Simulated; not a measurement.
# HgSi, PBE with spin-orbit coupling: a self-consistent calculation at fixed positions

Program: an electronic-structure code (development build), plane waves with its own PAW datasets. The cell is a known structure type with other elements put in, at an estimated volume. It was generated, and needn't be a real material.

## Input

Lengths are in Å, energies in eV and positions fractional. Keys for the starting density, mixing and convergence are left out.

```yaml
crystal:
  lattice:
    - [3.282416, 0.0, 0.0]
    - [0.0, 3.282416, 0.0]
    - [0.0, 0.0, 3.282416]
  atoms:
    - { symbol: Hg, position: [0.5, 0.5, 0.5] }
    - { symbol: Si, position: [0.0, 0.0, 0.0] }
kpoints:
  mp_grid: { grid: [6, 6, 6], shift: [0.5, 0.5, 0.5] }
magnetization:
  noncollinear: true
  spin_orbit: true
scf:
  occupations: { method: fermi_dirac }
hamiltonian:
  pseudopotentials: { kind: paw_fr }
  xc: pbe
basis:
  ecutwfc: 420
```

## Result

- Free energy: -14488.5224 eV per cell, -7244.2612 eV per atom (its zero depends on the PAW datasets)
- Energy extrapolated to zero smearing: -14488.5117 eV per cell
- Valence electrons: 24
- k-points at the start of the run: 10
- Spin: spinor wavefunctions, with every site's spin moment under 0.01 μB

Electrons near each atom are the smooth valence density's integral over a sphere (radii in Å: Hg 1.40, Si 1.40). The spheres may overlap, only waves up to 11 Å⁻¹ are summed, and the values aren't ionic charges.

| Atom | Electrons |
|---|---|
| Hg 1 | 18.74 |
| Si 2 | 3.09 |

Long-wave Fourier components of the smooth valence density, as its integral over the cell times exp(-iG·r), in electrons:

| h k l | d, Å | Re | Im |
|---|---|---|---|
| 0 0 1 | 3.282 | -12.1 | 0.00 |
| 0 1 0 | 3.282 | -12.1 | 0.00 |
| 1 0 0 | 3.282 | -12.1 | 0.00 |
| 0 1 1 | 2.321 | 9.84 | 0.00 |
| 0 1 -1 | 2.321 | 9.84 | 0.00 |
| 1 0 1 | 2.321 | 9.84 | 0.00 |
| 1 0 -1 | 2.321 | 9.84 | 0.00 |
| 1 1 0 | 2.321 | 9.84 | 0.00 |
| 1 -1 0 | 2.321 | 9.84 | 0.00 |
| 1 1 1 | 1.895 | -7.08 | 0.00 |
| 1 1 -1 | 1.895 | -7.08 | 0.00 |
| 1 -1 1 | 1.895 | -7.08 | 0.00 |
| 1 -1 -1 | 1.895 | -7.08 | 0.00 |
| 0 0 2 | 1.641 | 5.16 | 0.00 |

This state isn't known to be the ground state.
